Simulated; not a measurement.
# Cs2I6Er2, revPBE: a self-consistent calculation at fixed positions

Program: an electronic-structure code (development build), plane waves with its own PAW datasets. The cell is a known structure type with other elements put in, at an estimated volume. It was generated, and needn't be a real material.

## Input

Lengths are in Å, energies in eV and positions fractional. Keys for the starting density, mixing and convergence are left out.

```yaml
crystal:
  lattice:
    - [4.112482, 7.123027, 0.0]
    - [-4.112482, 7.123027, 0.0]
    - [0.0, 0.0, 6.858186]
  atoms:
    - { symbol: Cs, position: [0.3333, 0.3334, 0.25] }
    - { symbol: Cs, position: [0.6666, 0.6667, 0.75] }
    - { symbol: I, position: [0.169, 0.662, 0.75] }
    - { symbol: I, position: [0.338, 0.831, 0.25] }
    - { symbol: I, position: [0.169, 0.169, 0.75] }
    - { symbol: I, position: [0.831, 0.338, 0.25] }
    - { symbol: I, position: [0.662, 0.169, 0.75] }
    - { symbol: I, position: [0.831, 0.831, 0.25] }
    - { symbol: Er, position: [0.0, 0.0, 0.0] }
    - { symbol: Er, position: [0.0, 0.0, 0.5] }
kpoints:
  mp_grid: { grid: [3, 3, 3], shift: [0.0, 0.0, 0.5] }
magnetization:
  spin_polarized: false
scf:
  occupations: { method: fermi_dirac }
  lower_state_search: "off"
hamiltonian:
  pseudopotentials: { kind: paw }
  xc: revpbe
basis:
  ecutwfc: 420
```

## Result

- Free energy: -80674.8365 eV per cell, -8067.4837 eV per atom (its zero depends on the PAW datasets)
- Energy extrapolated to zero smearing: -80674.2732 eV per cell
- Valence electrons: 164
- k-points at the start of the run: 8
- Spin: not polarised

Electrons near each atom are the smooth valence density's integral over a sphere (radii in Å: Cs 1.40, I 1.40, Er 1.40). The spheres may overlap, only waves up to 11 Å⁻¹ are summed, and the values aren't ionic charges.

| Atom | Electrons |
|---|---|
| Cs 1 | 6.69 |
| Cs 2 | 6.69 |
| I 3 | 15.21 |
| I 4 | 15.21 |
| I 5 | 15.21 |
| I 6 | 15.21 |
| I 7 | 15.21 |
| I 8 | 15.21 |
| Er 9 | 20.18 |
| Er 10 | 20.18 |

Long-wave Fourier components of the smooth valence density, as its integral over the cell times exp(-iG·r), in electrons:

| h k l | d, Å | Re | Im |
|---|---|---|---|
| 0 1 0 | 7.123 | 46.8 | 0.00 |
| 1 0 0 | 7.123 | 46.8 | 0.00 |
| 1 1 0 | 7.123 | 46.8 | 0.00 |
| 0 1 1 | 4.940 | 14.9 | 0.00 |
| 0 1 -1 | 4.940 | -14.9 | 0.00 |
| 1 0 1 | 4.940 | 14.9 | 0.00 |
| 1 0 -1 | 4.940 | -14.9 | 0.00 |
| 1 1 1 | 4.940 | -14.9 | 0.00 |
| 1 1 -1 | 4.940 | 14.9 | 0.00 |
| 1 -1 0 | 4.112 | 18.7 | 0.01 |
| 1 2 0 | 4.112 | 18.7 | 0.00 |
| 2 1 0 | 4.112 | 18.7 | 0.00 |
| 0 2 0 | 3.562 | -6.49 | 0.00 |
| 2 0 0 | 3.562 | -6.49 | 0.00 |

This state isn't known to be the ground state.
